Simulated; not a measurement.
# MgF2Be2, a composed functional: a self-consistent calculation at fixed positions

Program: an electronic-structure code (development build), plane waves with its own PAW datasets. The cell is a known structure type with other elements put in, then strained and with its atoms displaced. It was generated, and needn't be a real material.

## Input

Lengths are in Å, energies in eV and positions fractional. Keys for the starting density, mixing and convergence are left out.

```yaml
crystal:
  lattice:
    - [1.572415, 2.681816, 0.014131]
    - [-1.540255, 2.663248, 0.014073]
    - [0.0001, 0.028035, 5.242181]
  atoms:
    - { symbol: Mg, position: [0.983936, 0.013472, 0.008706] }
    - { symbol: F, position: [0.348751, 0.312771, 0.279405] }
    - { symbol: F, position: [0.68593, 0.64709, 0.740714] }
    - { symbol: Be, position: [0.34788, 0.336344, 0.622223] }
    - { symbol: Be, position: [0.657842, 0.662017, 0.374071] }
kpoints:
  mp_grid: { grid: [7, 7, 4], shift: [0.5, 0.0, 0.5] }
magnetization:
  spin_polarized: false
scf:
  occupations: { method: cold, width: 0.0126 }
  lower_state_search: "off"
hamiltonian:
  pseudopotentials: { kind: paw }
  xc:
    exchange: { pbe: { weight: 1.0, kappa: 1.162, mu: 0.2214 } }
    correlation: pbesol
basis:
  ecutwfc: 420
```

## Result

- Free energy: -3731.8035 eV per cell, -746.3607 eV per atom (its zero depends on the PAW datasets)
- Energy extrapolated to zero smearing: -3731.8034 eV per cell
- Valence electrons: 28
- k-points at the start of the run: 98
- Spin: not polarised

Electrons near each atom are the smooth valence density's integral over a sphere (radii in Å: Mg 1.40, F 0.96, Be 1.31). The spheres may overlap, only waves up to 11 Å⁻¹ are summed, and the values aren't ionic charges.

| Atom | Electrons |
|---|---|
| Mg 1 | 9.32 |
| F 2 | 6.81 |
| F 3 | 6.78 |
| Be 4 | 2.58 |
| Be 5 | 2.62 |

Long-wave Fourier components of the smooth valence density, as its integral over the cell times exp(-iG·r), in electrons:

| h k l | d, Å | Re | Im |
|---|---|---|---|
| 0 0 1 | 5.242 | 5.21 | -0.41 |
| 1 0 0 | 2.704 | 1.45 | 1.26 |
| 0 1 0 | 2.676 | 1.43 | -1.12 |
| 1 1 0 | 2.672 | 1.36 | -0.03 |
| 0 0 2 | 2.621 | -2.67 | 0.42 |
| 1 0 1 | 2.408 | -0.69 | 1.63 |
| 1 0 -1 | 2.398 | 14.6 | 0.62 |
| 1 1 1 | 2.391 | 14.5 | -0.64 |
| 0 1 1 | 2.388 | -0.82 | -1.34 |
| 0 1 -1 | 2.378 | 14.5 | 1.38 |
| 1 1 -1 | 2.371 | -0.72 | -0.18 |
| 1 0 2 | 1.887 | 10.6 | -1.27 |
| 1 1 2 | 1.881 | 7.69 | -0.74 |
| 0 1 2 | 1.877 | 10.6 | -1.04 |

This state isn't known to be the ground state.
